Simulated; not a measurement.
# Li, r2SCAN: a self-consistent calculation at fixed positions

Program: an electronic-structure code (development build), plane waves with its own PAW datasets. The cell matches entry 9017801 of the Crystallography Open Database, at 1.043 times its volume per atom.

## Input

Lengths are in Å, energies in eV and positions fractional. Keys for the starting density, mixing and convergence are left out.

```yaml
crystal:
  lattice:
    - [-1.76375274, 1.76375274, 1.76375274]
    - [1.76375274, -1.76375274, 1.76375274]
    - [1.76375274, 1.76375274, -1.76375274]
  atoms:
    - { symbol: Li, position: [0.0, 0.0, 0.0] }
kpoints:
  mp_grid: { grid: [7, 7, 7], shift: [0.5, 0.5, 0.5] }
magnetization:
  spin_polarized: false
scf:
  occupations: { method: fermi_dirac, width: 0.0522 }
  lower_state_search: "off"
hamiltonian:
  pseudopotentials: { kind: paw }
  xc: r2scan
basis:
  ecutwfc: 500
```

## Result

- Free energy: -205.1143 eV per cell, -205.1143 eV per atom (its zero depends on the PAW datasets)
- Energy extrapolated to zero smearing: -205.1112 eV per cell
- Valence electrons: 3
- k-points at the start of the run: 20
- Spin: not polarised

Electrons near each atom are the smooth valence density's integral over a sphere (radii in Å: Li 1.40). The spheres may overlap, only waves up to 11 Å⁻¹ are summed, and the values aren't ionic charges.

| Atom | Electrons |
|---|---|
| Li 1 | 2.46 |

Long-wave Fourier components of the smooth valence density, as its integral over the cell times exp(-iG·r), in electrons:

| h k l | d, Å | Re | Im |
|---|---|---|---|
| 0 0 1 | 2.494 | 1.64 | 0.00 |
| 0 1 0 | 2.494 | 1.64 | 0.00 |
| 0 1 -1 | 2.494 | 1.64 | 0.00 |
| 1 0 0 | 2.494 | 1.64 | 0.00 |
| 1 0 -1 | 2.494 | 1.64 | 0.00 |
| 1 -1 0 | 2.494 | 1.64 | 0.00 |
| 1 1 -1 | 1.764 | 1.40 | 0.00 |
| 1 -1 1 | 1.764 | 1.40 | 0.00 |
| 1 -1 -1 | 1.764 | 1.40 | 0.00 |
| 0 1 1 | 1.440 | 1.20 | 0.00 |
| 0 1 -2 | 1.440 | 1.20 | 0.00 |
| 0 2 -1 | 1.440 | 1.20 | 0.00 |
| 1 0 1 | 1.440 | 1.20 | 0.00 |
| 1 0 -2 | 1.440 | 1.20 | 0.00 |

This state isn't known to be the ground state.
